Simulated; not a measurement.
# TaPb3, r2SCAN: a self-consistent calculation at fixed positions

Program: an electronic-structure code (development build), plane waves with its own PAW datasets. The cell is a known structure type with other elements put in, at an estimated volume. It was generated, and needn't be a real material.

## Input

Lengths are in Å, energies in eV and positions fractional. Keys for the starting density, mixing and convergence are left out.

```yaml
crystal:
  lattice:
    - [4.649986, 0.0, 0.0]
    - [0.0, 4.649986, 0.0]
    - [0.0, 0.0, 4.649986]
  atoms:
    - { symbol: Ta, position: [0.0, 0.0, 0.0] }
    - { symbol: Pb, position: [0.0, 0.5, 0.5] }
    - { symbol: Pb, position: [0.5, 0.0, 0.5] }
    - { symbol: Pb, position: [0.5, 0.5, 0.0] }
kpoints:
  mp_grid: { grid: [4, 4, 4], shift: [0.5, 0.5, 0.5] }
magnetization:
  spin_polarized: false
scf:
  occupations: { method: fermi_dirac }
  lower_state_search: "off"
hamiltonian:
  pseudopotentials: { kind: paw }
  xc: r2scan
basis:
  ecutwfc: 500
```

## Result

- Free energy: -45703.6668 eV per cell, -11425.9167 eV per atom (its zero depends on the PAW datasets)
- Energy extrapolated to zero smearing: -45703.5672 eV per cell
- Valence electrons: 55
- k-points at the start of the run: 4
- Spin: not polarised

Electrons near each atom are the smooth valence density's integral over a sphere (radii in Å: Ta 1.40, Pb 1.40). The spheres may overlap, only waves up to 11 Å⁻¹ are summed, and the values aren't ionic charges.

| Atom | Electrons |
|---|---|
| Ta 1 | 10.83 |
| Pb 2 | 12.09 |
| Pb 3 | 12.09 |
| Pb 4 | 12.09 |

Long-wave Fourier components of the smooth valence density, as its integral over the cell times exp(-iG·r), in electrons:

| h k l | d, Å | Re | Im |
|---|---|---|---|
| 0 0 1 | 4.650 | -0.97 | 0.00 |
| 0 1 0 | 4.650 | -0.97 | 0.00 |
| 1 0 0 | 4.650 | -0.97 | 0.00 |
| 0 1 1 | 3.288 | -1.09 | 0.00 |
| 0 1 -1 | 3.288 | -1.09 | 0.00 |
| 1 0 1 | 3.288 | -1.09 | 0.00 |
| 1 0 -1 | 3.288 | -1.09 | 0.00 |
| 1 1 0 | 3.288 | -1.09 | 0.00 |
| 1 -1 0 | 3.288 | -1.09 | 0.00 |
| 1 1 1 | 2.685 | 25.4 | 0.00 |
| 1 1 -1 | 2.685 | 25.4 | 0.00 |
| 1 -1 1 | 2.685 | 25.4 | 0.00 |
| 1 -1 -1 | 2.685 | 25.4 | 0.00 |
| 0 0 2 | 2.325 | 20.8 | 0.00 |

This state isn't known to be the ground state.
